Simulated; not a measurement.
# Rh4As2, PBE: a self-consistent calculation at fixed positions

Program: an electronic-structure code (development build), plane waves with its own PAW datasets. The cell is a known structure type with other elements put in, at an estimated volume. It was generated, and needn't be a real material.

## Input

Lengths are in Å, energies in eV and positions fractional. Keys for the starting density, mixing and convergence are left out.

```yaml
crystal:
  lattice:
    - [3.785661, 0.0, 0.0]
    - [0.0, 3.785661, 0.0]
    - [0.0, 0.0, 6.305752]
  atoms:
    - { symbol: Rh, position: [0.0, 0.0, 0.0] }
    - { symbol: Rh, position: [0.5, 0.5, 0.0] }
    - { symbol: Rh, position: [0.5, 0.0, 0.67] }
    - { symbol: Rh, position: [0.0, 0.5, 0.33] }
    - { symbol: As, position: [0.5, 0.0, 0.265] }
    - { symbol: As, position: [0.0, 0.5, 0.735] }
kpoints:
  mp_grid: { grid: [5, 5, 3], shift: [0.5, 0.5, 0.5] }
magnetization:
  spin_polarized: false
scf:
  occupations: { method: fermi_dirac }
  lower_state_search: "off"
hamiltonian:
  pseudopotentials: { kind: paw }
  xc: pbe
basis:
  ecutwfc: 420
```

## Result

- Free energy: -35325.1226 eV per cell, -5887.5204 eV per atom (its zero depends on the PAW datasets)
- Energy extrapolated to zero smearing: -35325.0076 eV per cell
- Valence electrons: 98
- k-points at the start of the run: 12
- Spin: not polarised

Electrons near each atom are the smooth valence density's integral over a sphere (radii in Å: Rh 1.40, As 1.40). The spheres may overlap, only waves up to 11 Å⁻¹ are summed, and the values aren't ionic charges.

| Atom | Electrons |
|---|---|
| Rh 1 | 16.61 |
| Rh 2 | 16.61 |
| Rh 3 | 16.22 |
| Rh 4 | 16.22 |
| As 5 | 14.38 |
| As 6 | 14.38 |

Long-wave Fourier components of the smooth valence density, as the integral over the cell of the density times exp(-iG·r), in electrons:

| h k l | d, Å | Re | Im |
|---|---|---|---|
| 0 0 1 | 6.306 | 13.2 | 0.00 |
| 0 1 1 | 3.246 | 0.00 | -0.91 |
| 0 1 -1 | 3.246 | 0.00 | 0.91 |
| 1 0 1 | 3.246 | 0.00 | 0.91 |
| 1 0 -1 | 3.246 | 0.00 | -0.91 |
| 0 0 2 | 3.153 | -9.90 | 0.00 |
| 1 1 0 | 2.677 | -18.5 | 0.00 |
| 1 -1 0 | 2.677 | -18.5 | 0.00 |
| 1 1 1 | 2.464 | 27.7 | 0.00 |
| 1 1 -1 | 2.464 | 27.7 | 0.00 |
| 1 -1 1 | 2.464 | 27.7 | 0.00 |
| 1 -1 -1 | 2.464 | 27.7 | 0.00 |
| 0 1 2 | 2.423 | 0.00 | -11.5 |
| 0 1 -2 | 2.423 | 0.00 | 11.5 |

This state isn't known to be the ground state.
